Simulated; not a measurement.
# Nd2Ta2O8, PBE: a self-consistent calculation at fixed positions

Program: an electronic-structure code (development build), plane waves with its own PAW datasets. The cell is disordered. It was generated, and needn't be a real material.

## Input

Lengths are in Å, energies in eV and positions fractional. Keys for the starting density, mixing and convergence are left out.

```yaml
crystal:
  lattice:
    - [6.33653, -0.033358, 0.416018]
    - [1.505004, 4.90205, 0.014243]
    - [-0.312447, 0.532954, 5.011843]
  atoms:
    - { symbol: Nd, position: [0.239562, 0.84349, 0.597089] }
    - { symbol: Nd, position: [0.735918, 0.264608, 0.440587] }
    - { symbol: Ta, position: [0.456452, 0.11371, 0.010455] }
    - { symbol: Ta, position: [0.804988, 0.711884, 0.765427] }
    - { symbol: O, position: [0.098373, 0.354221, 0.061395] }
    - { symbol: O, position: [0.939312, 0.968642, 0.028622] }
    - { symbol: O, position: [0.474761, 0.684448, 0.211887] }
    - { symbol: O, position: [0.31878, 0.371795, 0.415861] }
    - { symbol: O, position: [0.863552, 0.297359, 0.980075] }
    - { symbol: O, position: [0.125918, 0.66783, 0.044332] }
    - { symbol: O, position: [0.1849, 0.334407, 0.697518] }
    - { symbol: O, position: [0.975201, 0.559208, 0.291149] }
kpoints:
  mp_grid: { grid: [3, 4, 4], shift: [0.5, 0.0, 0.5] }
magnetization:
  spin_polarized: false
scf:
  occupations: { method: fermi_dirac, width: 0.0363 }
  lower_state_search: "off"
hamiltonian:
  pseudopotentials: { kind: paw }
  xc: pbe
basis:
  ecutwfc: 420
```

## Result

- Free energy: -39041.5556 eV per cell, -3253.4630 eV per atom (its zero depends on the PAW datasets)
- Energy extrapolated to zero smearing: -39041.4710 eV per cell
- Valence electrons: 102
- k-points at the start of the run: 24
- Spin: not polarised

Electrons near each atom are the smooth valence density's integral over a sphere (radii in Å: Nd 1.40, Ta 1.40, O 0.95). The spheres may overlap, only waves up to 11 Å⁻¹ are summed, and the values aren't ionic charges.

| Atom | Electrons |
|---|---|
| Nd 1 | 11.52 |
| Nd 2 | 11.64 |
| Ta 3 | 10.91 |
| Ta 4 | 10.99 |
| O 5 | 5.60 |
| O 6 | 5.57 |
| O 7 | 5.49 |
| O 8 | 5.50 |
| O 9 | 5.62 |
| O 10 | 5.58 |
| O 11 | 5.53 |
| O 12 | 5.52 |

Long-wave Fourier components of the smooth valence density, as its integral over the cell times exp(-iG·r), in electrons:

| h k l | d, Å | Re | Im |
|---|---|---|---|
| 1 0 0 | 6.080 | 9.92 | -3.80 |
| 0 0 1 | 5.030 | 6.78 | -0.50 |
| 0 1 0 | 4.891 | -6.00 | -3.61 |
| 1 1 0 | 4.498 | -5.42 | 4.21 |
| 1 0 -1 | 3.920 | 6.03 | -2.04 |
| 1 0 1 | 3.833 | 5.80 | 6.01 |
| 0 1 1 | 3.673 | -0.58 | 6.73 |
| 1 1 1 | 3.466 | -9.80 | -4.08 |
| 1 -1 0 | 3.366 | -11.3 | -2.42 |
| 0 1 -1 | 3.361 | 10.6 | -7.43 |
| 1 1 -1 | 3.251 | -12.7 | 8.79 |
| 2 0 0 | 3.040 | -6.20 | 7.27 |
| 2 1 0 | 2.999 | 2.44 | 7.63 |
| 1 -1 -1 | 2.897 | -5.42 | -4.18 |

This state isn't known to be the ground state.
